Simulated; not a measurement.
# Hg6Lu2, PBE: a self-consistent calculation at fixed positions

Program: an electronic-structure code (development build), plane waves with its own PAW datasets. The cell is a known structure type with other elements put in, then strained and with its atoms displaced. It was generated, and needn't be a real material.

## Input

Lengths are in Å, energies in eV and positions fractional. Keys for the starting density, mixing and convergence are left out.

```yaml
crystal:
  lattice:
    - [3.61929, 5.320869, -0.037411]
    - [3.601689, -5.30892, -0.003062]
    - [0.027044, 0.015582, -4.818879]
  atoms:
    - { symbol: Hg, position: [0.291448, 0.099198, 0.737362] }
    - { symbol: Hg, position: [0.703274, 0.875433, 0.225698] }
    - { symbol: Hg, position: [0.132753, 0.351318, 0.23296] }
    - { symbol: Hg, position: [0.863054, 0.685519, 0.792714] }
    - { symbol: Lu, position: [0.349803, 0.592331, 0.80689] }
    - { symbol: Lu, position: [0.593824, 0.390707, 0.290231] }
    - { symbol: Hg, position: [0.852837, 0.189109, 0.780374] }
    - { symbol: Hg, position: [0.163606, 0.782591, 0.206927] }
kpoints:
  mp_grid: { grid: [3, 3, 4], shift: [0.0, 0.5, 0.5] }
magnetization:
  spin_polarized: false
scf:
  occupations: { method: gaussian, width: 0.0868 }
  lower_state_search: "off"
hamiltonian:
  pseudopotentials: { kind: paw }
  xc: pbe
basis:
  ecutwfc: 420
```

## Result

- Free energy: -112345.7194 eV per cell, -14043.2149 eV per atom (its zero depends on the PAW datasets)
- Energy extrapolated to zero smearing: -112345.7062 eV per cell
- Valence electrons: 170
- k-points at the start of the run: 18
- Spin: not polarised

Electrons near each atom are the smooth valence density's integral over a sphere (radii in Å: Hg 1.40, Lu 1.40). The spheres may overlap, only waves up to 11 Å⁻¹ are summed, and the values aren't ionic charges.

| Atom | Electrons |
|---|---|
| Hg 1 | 18.63 |
| Hg 2 | 18.66 |
| Hg 3 | 18.82 |
| Hg 4 | 18.71 |
| Lu 5 | 22.95 |
| Lu 6 | 22.81 |
| Hg 7 | 18.61 |
| Hg 8 | 18.72 |

Long-wave Fourier components of the smooth valence density, as its integral over the cell times exp(-iG·r), in electrons:

| h k l | d, Å | Re | Im |
|---|---|---|---|
| 1 0 0 | 5.982 | 1.70 | -6.54 |
| 0 1 0 | 5.964 | -16.3 | 3.13 |
| 1 -1 0 | 5.315 | 10.9 | 4.45 |
| 0 0 1 | 4.819 | 16.9 | -0.67 |
| 1 0 1 | 3.776 | 14.8 | 1.86 |
| 0 1 1 | 3.758 | -2.30 | 19.0 |
| 0 1 -1 | 3.738 | -1.61 | 6.05 |
| 1 0 -1 | 3.729 | -0.82 | -10.4 |
| 1 1 0 | 3.610 | 12.2 | 10.2 |
| 1 -1 1 | 3.581 | -6.98 | 12.0 |
| 1 -1 -1 | 3.558 | 1.65 | 11.8 |
| 2 -1 0 | 3.185 | -8.69 | 15.5 |
| 1 -2 0 | 3.177 | -9.46 | -2.95 |
| 2 0 0 | 2.991 | -32.4 | 0.69 |

This state isn't known to be the ground state.
